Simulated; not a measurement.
# Ru2TbGe2, PBE: a self-consistent calculation at fixed positions

Program: an electronic-structure code (development build), plane waves with its own PAW datasets. The cell matches entry 1538031 of the Crystallography Open Database, at 1.001 times its volume per atom.

## Input

Lengths are in Å, energies in eV and positions fractional. Keys for the starting density, mixing and convergence are left out.

```yaml
crystal:
  lattice:
    - [0.0, 4.222631, 0.0]
    - [4.222631, 0.0, 0.0]
    - [2.111315, 2.111315, -4.941408]
  atoms:
    - { symbol: Ru, position: [0.75, 0.25, 0.5] }
    - { symbol: Ru, position: [0.25, 0.75, 0.5] }
    - { symbol: Tb, position: [0.0, 0.0, 0.0] }
    - { symbol: Ge, position: [0.369, 0.369, 0.262] }
    - { symbol: Ge, position: [0.631, 0.631, 0.738] }
kpoints:
  mp_grid: { grid: [5, 5, 4], shift: [0.0, 0.0, 0.0] }
magnetization:
  spin_polarized: false
scf:
  occupations: { method: fermi_dirac }
  lower_state_search: "off"
hamiltonian:
  pseudopotentials: { kind: paw }
  xc: pbe
basis:
  ecutwfc: 420
```

## Result

- Free energy: -30289.0085 eV per cell, -6057.8017 eV per atom (its zero depends on the PAW datasets)
- Energy extrapolated to zero smearing: -30288.5577 eV per cell
- Valence electrons: 79
- k-points at the start of the run: 33
- Spin: not polarised

Electrons near each atom are the smooth valence density's integral over a sphere (radii in Å: Ru 1.40, Tb 1.40, Ge 1.40). The spheres may overlap, only waves up to 11 Å⁻¹ are summed, and the values aren't ionic charges.

| Atom | Electrons |
|---|---|
| Ru 1 | 15.44 |
| Ru 2 | 15.44 |
| Tb 3 | 16.81 |
| Ge 4 | 13.58 |
| Ge 5 | 13.58 |

Long-wave Fourier components of the smooth valence density, as its integral over the cell times exp(-iG·r), in electrons:

| h k l | d, Å | Re | Im |
|---|---|---|---|
| 0 0 1 | 4.941 | -12.8 | 0.00 |
| 0 1 0 | 3.883 | -1.18 | 0.00 |
| 0 1 1 | 3.883 | -1.18 | 0.00 |
| 1 0 0 | 3.883 | -1.18 | 0.00 |
| 1 0 1 | 3.883 | -1.18 | 0.00 |
| 1 1 1 | 2.986 | 11.6 | 0.00 |
| 1 -1 0 | 2.986 | 11.6 | 0.00 |
| 1 0 -1 | 2.597 | 24.2 | 0.00 |
| 0 1 2 | 2.597 | 24.2 | 0.00 |
| 0 1 -1 | 2.597 | 24.2 | 0.00 |
| 1 0 2 | 2.597 | 24.2 | 0.00 |
| 1 1 0 | 2.555 | 25.2 | 0.00 |
| 1 1 2 | 2.555 | 25.2 | 0.00 |
| 1 -1 -1 | 2.555 | 25.2 | 0.00 |

This state isn't known to be the ground state.
